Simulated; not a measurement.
# La2Si4Al2, PBE: a self-consistent calculation at fixed positions

Program: an electronic-structure code (development build), plane waves with its own PAW datasets. The cell is disordered. It was generated, and needn't be a real material.

## Input

Lengths are in Å, energies in eV and positions fractional. Keys for the starting density, mixing and convergence are left out.

```yaml
crystal:
  lattice:
    - [5.026062, 0.198365, 1.064902]
    - [0.205801, 6.38836, -0.392844]
    - [0.415303, 0.046896, 5.860529]
  atoms:
    - { symbol: La, position: [0.629086, 0.65887, 0.725244] }
    - { symbol: La, position: [0.156556, 0.254462, 0.74011] }
    - { symbol: Si, position: [0.605341, 0.101946, 0.934305] }
    - { symbol: Si, position: [0.195866, 0.730538, 0.2597] }
    - { symbol: Si, position: [0.864175, 0.488221, 0.210688] }
    - { symbol: Si, position: [0.410059, 0.37656, 0.241927] }
    - { symbol: Al, position: [0.964103, 0.123337, 0.304359] }
    - { symbol: Al, position: [0.6569, 0.848518, 0.225842] }
kpoints:
  mp_grid: { grid: [4, 3, 3], shift: [0.0, 0.5, 0.0] }
magnetization:
  spin_polarized: false
scf:
  occupations: { method: fermi_dirac }
  lower_state_search: "off"
hamiltonian:
  pseudopotentials: { kind: paw }
  xc: pbe
basis:
  ecutwfc: 420
```

## Result

- Free energy: -16117.8648 eV per cell, -2014.7331 eV per atom (its zero depends on the PAW datasets)
- Energy extrapolated to zero smearing: -16117.7753 eV per cell
- Valence electrons: 44
- k-points at the start of the run: 19
- Spin: not polarised

Electrons near each atom are the smooth valence density's integral over a sphere (radii in Å: La 1.40, Si 1.40, Al 1.40). The spheres may overlap, only waves up to 11 Å⁻¹ are summed, and the values aren't ionic charges.

| Atom | Electrons |
|---|---|
| La 1 | 8.23 |
| La 2 | 8.30 |
| Si 3 | 3.34 |
| Si 4 | 3.32 |
| Si 5 | 3.53 |
| Si 6 | 3.37 |
| Al 7 | 2.07 |
| Al 8 | 2.28 |

Long-wave Fourier components of the smooth valence density, as the integral over the cell of the density times exp(-iG·r), in electrons:

| h k l | d, Å | Re | Im |
|---|---|---|---|
| 0 1 0 | 6.378 | -5.16 | -2.30 |
| 0 0 1 | 5.633 | 1.21 | 4.78 |
| 1 0 0 | 4.928 | -1.88 | 0.77 |
| 0 1 -1 | 4.376 | -1.01 | -0.84 |
| 1 0 1 | 4.363 | -1.51 | -0.91 |
| 0 1 1 | 4.084 | 3.50 | -1.83 |
| 1 1 0 | 4.048 | -6.29 | -6.50 |
| 1 -1 0 | 3.767 | 7.75 | 4.16 |
| 1 1 1 | 3.621 | 7.06 | -4.30 |
| 1 -1 1 | 3.581 | -7.03 | 8.20 |
| 1 0 -1 | 3.282 | -0.70 | 2.29 |
| 0 2 0 | 3.189 | -6.09 | -3.81 |
| 1 1 -1 | 3.031 | -6.37 | 6.50 |
| 0 2 -1 | 2.862 | -3.30 | 4.96 |

This state isn't known to be the ground state.
